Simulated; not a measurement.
# GdMn12, r2SCAN: a self-consistent calculation at fixed positions

Program: an electronic-structure code (development build), plane waves with its own PAW datasets. The cell matches entry 8104222 of the Crystallography Open Database, at 1.024 times its volume per atom.

## Input

Lengths are in Å, energies in eV and positions fractional. Keys for the starting density, mixing and convergence are left out.

```yaml
crystal:
  lattice:
    - [-4.34635846, 4.34635846, 2.41005173]
    - [4.34635846, -4.34635846, 2.41005173]
    - [4.34635846, 4.34635846, -2.41005173]
  atoms:
    - { symbol: Gd, position: [0.0, 0.0, 0.0] }
    - { symbol: Mn, position: [0.0, 0.36, 0.36] }
    - { symbol: Mn, position: [0.36, 0.0, 0.36] }
    - { symbol: Mn, position: [0.0, 0.64, 0.64] }
    - { symbol: Mn, position: [0.64, 0.0, 0.64] }
    - { symbol: Mn, position: [0.5, 0.28, 0.78] }
    - { symbol: Mn, position: [0.28, 0.5, 0.78] }
    - { symbol: Mn, position: [0.5, 0.72, 0.22] }
    - { symbol: Mn, position: [0.72, 0.5, 0.22] }
    - { symbol: Mn, position: [0.5, 0.5, 0.5] }
    - { symbol: Mn, position: [0.5, 0.0, 0.0] }
    - { symbol: Mn, position: [0.0, 0.0, 0.5] }
    - { symbol: Mn, position: [0.0, 0.5, 0.0] }
kpoints:
  mp_grid: { grid: [4, 4, 3], shift: [0.0, 0.0, 0.0] }
magnetization:
  spin_polarized: false
scf:
  occupations: { method: fermi_dirac, width: 0.0947 }
  lower_state_search: standard
hamiltonian:
  pseudopotentials: { kind: paw }
  xc: r2scan
basis:
  ecutwfc: 500
```

## Result

- Free energy: -56176.5251 eV per cell, -4321.2712 eV per atom (its zero depends on the PAW datasets)
- Energy extrapolated to zero smearing: -56176.1519 eV per cell
- Valence electrons: 198
- k-points at the start of the run: 17
- Spin: not polarised

Electrons near each atom are the smooth valence density's integral over a sphere (radii in Å: Gd 1.40, Mn 1.40). The spheres may overlap, only waves up to 11 Å⁻¹ are summed, and the values aren't ionic charges.

| Atom | Electrons |
|---|---|
| Gd 1 | 15.86 |
| Mn 2 | 14.54 |
| Mn 3 | 14.54 |
| Mn 4 | 14.54 |
| Mn 5 | 14.54 |
| Mn 6 | 14.69 |
| Mn 7 | 14.69 |
| Mn 8 | 14.69 |
| Mn 9 | 14.69 |
| Mn 10 | 14.88 |
| Mn 11 | 14.88 |
| Mn 12 | 14.88 |
| Mn 13 | 14.88 |

Long-wave Fourier components of the smooth valence density, as its integral over the cell times exp(-iG·r), in electrons:

| h k l | d, Å | Re | Im |
|---|---|---|---|
| 0 0 1 | 6.147 | -9.01 | 0.00 |
| 1 -1 0 | 6.147 | -9.01 | 0.00 |
| 1 -1 1 | 4.346 | -14.3 | 0.00 |
| 1 -1 -1 | 4.346 | -14.3 | 0.00 |
| 0 1 0 | 4.215 | -7.00 | 0.00 |
| 0 1 -1 | 4.215 | -7.01 | 0.00 |
| 1 0 0 | 4.215 | -7.00 | 0.00 |
| 1 0 -1 | 4.215 | -7.01 | 0.00 |
| 0 0 2 | 3.073 | 5.79 | 0.00 |
| 2 -2 0 | 3.073 | 5.79 | 0.00 |
| 0 1 1 | 3.026 | 8.87 | 0.00 |
| 0 1 -2 | 3.026 | 8.87 | 0.00 |
| 1 0 1 | 3.026 | 8.87 | 0.00 |
| 1 0 -2 | 3.026 | 8.87 | 0.00 |

This state isn't known to be the ground state.
